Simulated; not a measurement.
# Sr6Au2S4, r2SCAN: a self-consistent calculation at fixed positions

Program: an electronic-structure code (development build), plane waves with its own PAW datasets. The cell is a known structure type with other elements put in, at an estimated volume. It was generated, and needn't be a real material.

## Input

Lengths are in Å, energies in eV and positions fractional. Keys for the starting density, mixing and convergence are left out.

```yaml
crystal:
  lattice:
    - [0.0, 0.0, 7.330259]
    - [6.732289, 0.0, 0.0]
    - [3.366145, 6.585948, -3.665129]
  atoms:
    - { symbol: Sr, position: [0.48, 0.77, 0.46] }
    - { symbol: Sr, position: [0.02, 0.23, 0.54] }
    - { symbol: Sr, position: [0.52, 0.23, 0.54] }
    - { symbol: Sr, position: [0.98, 0.77, 0.46] }
    - { symbol: Sr, position: [0.25, 0.5, 0.0] }
    - { symbol: Sr, position: [0.75, 0.5, 0.0] }
    - { symbol: Au, position: [0.0, 0.0, 0.0] }
    - { symbol: Au, position: [0.5, 0.0, 0.0] }
    - { symbol: S, position: [0.14053, 0.15197, 0.28106] }
    - { symbol: S, position: [0.85947, 0.84803, 0.71894] }
    - { symbol: S, position: [0.35947, 0.43303, 0.71894] }
    - { symbol: S, position: [0.64053, 0.56697, 0.28106] }
kpoints:
  mp_grid: { grid: [3, 3, 3], shift: [0.0, 0.0, 0.0] }
magnetization:
  spin_polarized: false
scf:
  occupations: { method: fermi_dirac }
  lower_state_search: "off"
hamiltonian:
  pseudopotentials: { kind: paw }
  xc: r2scan
basis:
  ecutwfc: 500
```

## Result

- Free energy: -51295.2806 eV per cell, -4274.6067 eV per atom (its zero depends on the PAW datasets)
- Energy extrapolated to zero smearing: -51295.1936 eV per cell
- Valence electrons: 122
- k-points at the start of the run: 8
- Spin: not polarised

Electrons near each atom are the smooth valence density's integral over a sphere (radii in Å: Sr 1.40, Au 1.40, S 1.32). The spheres may overlap, only waves up to 11 Å⁻¹ are summed, and the values aren't ionic charges.

| Atom | Electrons |
|---|---|
| Sr 1 | 8.12 |
| Sr 2 | 8.12 |
| Sr 3 | 8.12 |
| Sr 4 | 8.12 |
| Sr 5 | 8.04 |
| Sr 6 | 8.04 |
| Au 7 | 17.77 |
| Au 8 | 17.77 |
| S 9 | 5.46 |
| S 10 | 5.46 |
| S 11 | 5.46 |
| S 12 | 5.46 |

Long-wave Fourier components of the smooth valence density, as its integral over the cell times exp(-iG·r), in electrons:

| h k l | d, Å | Re | Im |
|---|---|---|---|
| 0 0 1 | 6.586 | 15.1 | 0.00 |
| 0 1 0 | 5.995 | 18.7 | 0.00 |
| 0 1 1 | 5.995 | 18.7 | 0.00 |
| 1 1 -1 | 3.961 | 14.4 | 0.00 |
| 1 -1 0 | 3.961 | 14.4 | 0.00 |
| 1 1 1 | 3.961 | -14.4 | 0.00 |
| 1 -1 -2 | 3.961 | -14.4 | 0.00 |
| 0 1 -1 | 3.678 | 11.2 | 0.00 |
| 0 1 2 | 3.678 | 11.2 | 0.00 |
| 2 0 -1 | 3.665 | 8.09 | 0.00 |
| 0 2 1 | 3.366 | 46.2 | 0.00 |
| 0 0 2 | 3.293 | 42.0 | 0.00 |
| 2 0 0 | 3.203 | 31.6 | 0.00 |
| 2 0 -2 | 3.203 | 31.6 | 0.00 |

This state isn't known to be the ground state.
